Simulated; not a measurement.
# Se4TiZr, HSE06: a self-consistent calculation at fixed positions

Program: an electronic-structure code (development build), plane waves with its own PAW datasets. The cell is strained, with displaced atoms. It was generated, and needn't be a real material.

## Input

Lengths are in Å, energies in eV and positions fractional. Keys for the starting density, mixing and convergence are left out.

```yaml
crystal:
  lattice:
    - [6.180206, -0.043329, -0.013392]
    - [-0.026061, 3.664096, -0.006434]
    - [-0.013612, -0.010873, 6.167149]
  atoms:
    - { symbol: Se, position: [0.22475, 0.982346, 0.318672], spin: 0.0 }
    - { symbol: Se, position: [0.727243, 0.006045, 0.694244], spin: 0.0 }
    - { symbol: Ti, position: [0.983528, 0.927069, 0.031052], spin: 1.0 }
    - { symbol: Se, position: [0.243455, 0.490094, 0.825331], spin: 0.0 }
    - { symbol: Se, position: [0.715448, 0.439172, 0.151195], spin: 0.0 }
    - { symbol: Zr, position: [0.012115, 0.441788, 0.498566], spin: 0.0 }
kpoints:
  mp_grid: { grid: [2, 3, 2], shift: [0, 0, 0] }
magnetization:
  spin_polarized: true
scf:
  occupations: { method: fermi_dirac, width: 0.0294 }
hamiltonian:
  pseudopotentials: { kind: paw }
  xc: hse06
basis:
  ecutwfc: 420
```

## Result

The hybrid ran on the mesh above. Its free energy and density were then corrected to a 3×5×3 mesh, by adding the change that a PBE run showed between the two meshes.

- Free energy: -28574.2272 eV per cell, -4762.3712 eV per atom (its zero depends on the PAW datasets)
- Valence electrons: 88
- k-points at the start of the run: 8
- Spin: collinear, with every site's spin moment under 0.01 μB

Electrons near each atom are the smooth valence density's integral over a sphere (radii in Å: Se 1.40, Ti 1.40, Zr 1.40). The spheres may overlap, only waves up to 11 Å⁻¹ are summed, and the values aren't ionic charges.

| Atom | Electrons |
|---|---|
| Se 1 | 15.39 |
| Se 2 | 15.04 |
| Ti 3 | 10.89 |
| Se 4 | 15.14 |
| Se 5 | 15.05 |
| Zr 6 | 10.13 |

Long-wave Fourier components of the smooth valence density, as its integral over the cell times exp(-iG·r), in electrons:

| h k l | d, Å | Re | Im |
|---|---|---|---|
| 1 0 0 | 6.180 | 17.7 | 0.11 |
| 0 0 1 | 6.167 | 4.32 | -0.44 |
| 1 0 -1 | 4.375 | 0.76 | 6.64 |
| 1 0 1 | 4.356 | -2.62 | 1.25 |
| 0 1 0 | 3.664 | 1.53 | -3.33 |
| 1 -1 0 | 3.171 | -1.69 | 0.10 |
| 0 1 -1 | 3.155 | -6.80 | 4.75 |
| 0 1 1 | 3.145 | -8.06 | -0.04 |
| 1 1 0 | 3.132 | 7.36 | 4.38 |
| 2 0 0 | 3.090 | -29.2 | -11.6 |
| 0 0 2 | 3.083 | -13.0 | -2.91 |
| 1 -1 1 | 2.821 | -26.7 | -6.93 |
| 1 -1 -1 | 2.819 | 47.9 | -3.16 |
| 1 1 -1 | 2.799 | 47.2 | 15.8 |

This state isn't known to be the ground state.
